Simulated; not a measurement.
# H2Al2B2, r2SCAN: a self-consistent calculation at fixed positions

Program: an electronic-structure code (development build), plane waves with its own PAW datasets. The cell is a known structure type with other elements put in, at an estimated volume, with no exact symmetry. It was generated, and needn't be a real material.

## Input

Lengths are in Å, energies in eV and positions fractional. Keys for the starting density, mixing and convergence are left out.

```yaml
crystal:
  lattice:
    - [2.95324753, 0.05121023, -0.12901729]
    - [1.36540892, -6.1564208, 0.05120429]
    - [0.12500392, 0.05162373, -2.6424407]
  atoms:
    - { symbol: H, position: [0.93105, 0.17835, 0.754143] }
    - { symbol: H, position: [0.073811, 0.825495, 0.236361] }
    - { symbol: Al, position: [0.302716, 0.3957, 0.285906] }
    - { symbol: Al, position: [0.724537, 0.596137, 0.693873] }
    - { symbol: B, position: [0.463638, 0.079676, 0.224733] }
    - { symbol: B, position: [0.539171, 0.924399, 0.732669] }
kpoints:
  mp_grid: { grid: [6, 3, 7], shift: [0.0, 0.5, 0.0] }
magnetization:
  spin_polarized: false
scf:
  occupations: { method: fermi_dirac }
  lower_state_search: "off"
hamiltonian:
  pseudopotentials: { kind: paw }
  xc: r2scan
basis:
  ecutwfc: 500
```

## Result

- Free energy: -1417.7482 eV per cell, -236.2914 eV per atom (its zero depends on the PAW datasets)
- Energy extrapolated to zero smearing: -1417.7234 eV per cell
- Valence electrons: 14
- k-points at the start of the run: 64
- Spin: not polarised

Electrons near each atom are the smooth valence density's integral over a sphere (radii in Å: H 0.66, Al 1.40, B 1.15). The spheres may overlap, only waves up to 11 Å⁻¹ are summed, and the values aren't ionic charges.

| Atom | Electrons |
|---|---|
| H 1 | 0.52 |
| H 2 | 0.52 |
| Al 3 | 3.08 |
| Al 4 | 3.01 |
| B 5 | 3.24 |
| B 6 | 3.18 |

Long-wave Fourier components of the smooth valence density, as its integral over the cell times exp(-iG·r), in electrons:

| h k l | d, Å | Re | Im |
|---|---|---|---|
| 0 1 0 | 6.176 | 1.83 | -0.16 |
| 0 2 0 | 3.088 | 1.24 | -0.01 |
| 1 0 0 | 2.884 | -1.86 | 0.02 |
| 1 1 0 | 2.842 | -2.04 | 0.06 |
| 0 0 1 | 2.633 | -0.05 | -0.02 |
| 0 1 -1 | 2.454 | 0.36 | -0.11 |
| 1 -1 0 | 2.432 | -1.28 | -0.03 |
| 0 1 1 | 2.391 | 0.08 | -0.10 |
| 1 2 0 | 2.358 | -1.41 | 0.07 |
| 0 3 0 | 2.059 | -0.91 | 0.01 |
| 1 0 1 | 2.045 | -0.44 | -0.04 |
| 0 2 -1 | 2.040 | 0.43 | -0.11 |
| 1 1 1 | 2.012 | 0.49 | 0.04 |
| 0 2 1 | 1.969 | -0.34 | -0.09 |

This state isn't known to be the ground state.
